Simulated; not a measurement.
# ScBa3, PBE: a self-consistent calculation at fixed positions

Program: an electronic-structure code (development build), plane waves with its own PAW datasets. The cell is a known structure type with other elements put in, at an estimated volume. It was generated, and needn't be a real material.

## Input

Lengths are in Å, energies in eV and positions fractional. Keys for the starting density, mixing and convergence are left out.

```yaml
crystal:
  lattice:
    - [4.972921, 0.0, 0.0]
    - [0.0, 4.972921, 0.0]
    - [0.0, 0.0, 4.972921]
  atoms:
    - { symbol: Sc, position: [0.0, 0.0, 0.0] }
    - { symbol: Ba, position: [0.0, 0.5, 0.5] }
    - { symbol: Ba, position: [0.5, 0.0, 0.5] }
    - { symbol: Ba, position: [0.5, 0.5, 0.0] }
kpoints:
  mp_grid: { grid: [4, 4, 4], shift: [0.0, 0.0, 0.0] }
magnetization:
  spin_polarized: false
scf:
  occupations: { method: fermi_dirac }
  lower_state_search: "off"
hamiltonian:
  pseudopotentials: { kind: paw }
  xc: pbe
basis:
  ecutwfc: 420
```

## Result

- Free energy: -19981.5313 eV per cell, -4995.3828 eV per atom (its zero depends on the PAW datasets)
- Energy extrapolated to zero smearing: -19981.4323 eV per cell
- Valence electrons: 41
- k-points at the start of the run: 10
- Spin: not polarised

Electrons near each atom are the smooth valence density's integral over a sphere (radii in Å: Sc 1.40, Ba 1.40). The spheres may overlap, only waves up to 11 Å⁻¹ are summed, and the values aren't ionic charges.

| Atom | Electrons |
|---|---|
| Sc 1 | 9.52 |
| Ba 2 | 7.57 |
| Ba 3 | 7.57 |
| Ba 4 | 7.57 |

Long-wave Fourier components of the smooth valence density, as its integral over the cell times exp(-iG·r), in electrons:

| h k l | d, Å | Re | Im |
|---|---|---|---|
| 0 0 1 | 4.973 | 2.23 | 0.00 |
| 0 1 0 | 4.973 | 2.23 | 0.00 |
| 1 0 0 | 4.973 | 2.23 | 0.00 |
| 0 1 1 | 3.516 | 2.69 | 0.00 |
| 0 1 -1 | 3.516 | 2.69 | 0.00 |
| 1 0 1 | 3.516 | 2.69 | 0.00 |
| 1 0 -1 | 3.516 | 2.69 | 0.00 |
| 1 1 0 | 3.516 | 2.69 | 0.00 |
| 1 -1 0 | 3.516 | 2.69 | 0.00 |
| 1 1 1 | 2.871 | 15.2 | 0.00 |
| 1 1 -1 | 2.871 | 15.2 | 0.00 |
| 1 -1 1 | 2.871 | 15.2 | 0.00 |
| 1 -1 -1 | 2.871 | 15.2 | 0.00 |
| 0 0 2 | 2.486 | 11.9 | 0.00 |

This state isn't known to be the ground state.
